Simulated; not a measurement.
# LaGe2Cs2, r2SCAN with spin-orbit coupling: a self-consistent calculation at fixed positions

Program: an electronic-structure code (development build), plane waves with its own PAW datasets. The cell is a known structure type with other elements put in, at an estimated volume. It was generated, and needn't be a real material.

## Input

Lengths are in Å, energies in eV and positions fractional. Keys for the starting density, mixing and convergence are left out.

```yaml
crystal:
  lattice:
    - [0.0, 5.280535, 0.0]
    - [5.280535, 0.0, 0.0]
    - [2.640268, 2.640268, -6.059151]
  atoms:
    - { symbol: La, position: [0.0, 0.0, 0.0] }
    - { symbol: Ge, position: [0.381, 0.381, 0.238] }
    - { symbol: Ge, position: [0.619, 0.619, 0.762] }
    - { symbol: Cs, position: [0.75, 0.25, 0.5] }
    - { symbol: Cs, position: [0.25, 0.75, 0.5] }
kpoints:
  mp_grid: { grid: [4, 4, 3], shift: [0.5, 0.5, 0.0] }
magnetization:
  noncollinear: true
  spin_orbit: true
scf:
  occupations: { method: fermi_dirac }
hamiltonian:
  pseudopotentials: { kind: paw_fr }
  xc: r2scan
basis:
  ecutwfc: 500
```

## Result

- Free energy: -26193.5833 eV per cell, -5238.7167 eV per atom (its zero depends on the PAW datasets)
- Energy extrapolated to zero smearing: -26193.5185 eV per cell
- Valence electrons: 57
- k-points at the start of the run: 16
- Spin: spinor wavefunctions, with every site's spin moment under 0.01 μB

Electrons near each atom are the smooth valence density's integral over a sphere (radii in Å: La 1.40, Ge 1.40, Cs 1.40). The spheres may overlap, only waves up to 11 Å⁻¹ are summed, and the values aren't ionic charges.

| Atom | Electrons |
|---|---|
| La 1 | 8.03 |
| Ge 2 | 12.81 |
| Ge 3 | 12.81 |
| Cs 4 | 6.81 |
| Cs 5 | 6.81 |

Long-wave Fourier components of the smooth valence density, as its integral over the cell times exp(-iG·r), in electrons:

| h k l | d, Å | Re | Im |
|---|---|---|---|
| 0 0 1 | 6.059 | -3.21 | 0.00 |
| 0 1 0 | 4.841 | -10.7 | 0.00 |
| 0 1 1 | 4.841 | -10.7 | 0.00 |
| 1 0 0 | 4.841 | -10.7 | 0.00 |
| 1 0 1 | 4.841 | -10.7 | 0.00 |
| 1 1 1 | 3.734 | 18.5 | 0.00 |
| 1 -1 0 | 3.734 | 18.5 | 0.00 |
| 0 1 2 | 3.208 | 17.0 | 0.00 |
| 1 0 2 | 3.208 | 17.0 | 0.00 |
| 0 1 -1 | 3.208 | 17.0 | 0.00 |
| 1 0 -1 | 3.208 | 17.0 | 0.00 |
| 1 1 2 | 3.179 | 12.3 | 0.00 |
| 1 -1 1 | 3.179 | 12.3 | 0.00 |
| 1 -1 -1 | 3.179 | 12.3 | 0.00 |

This state isn't known to be the ground state.
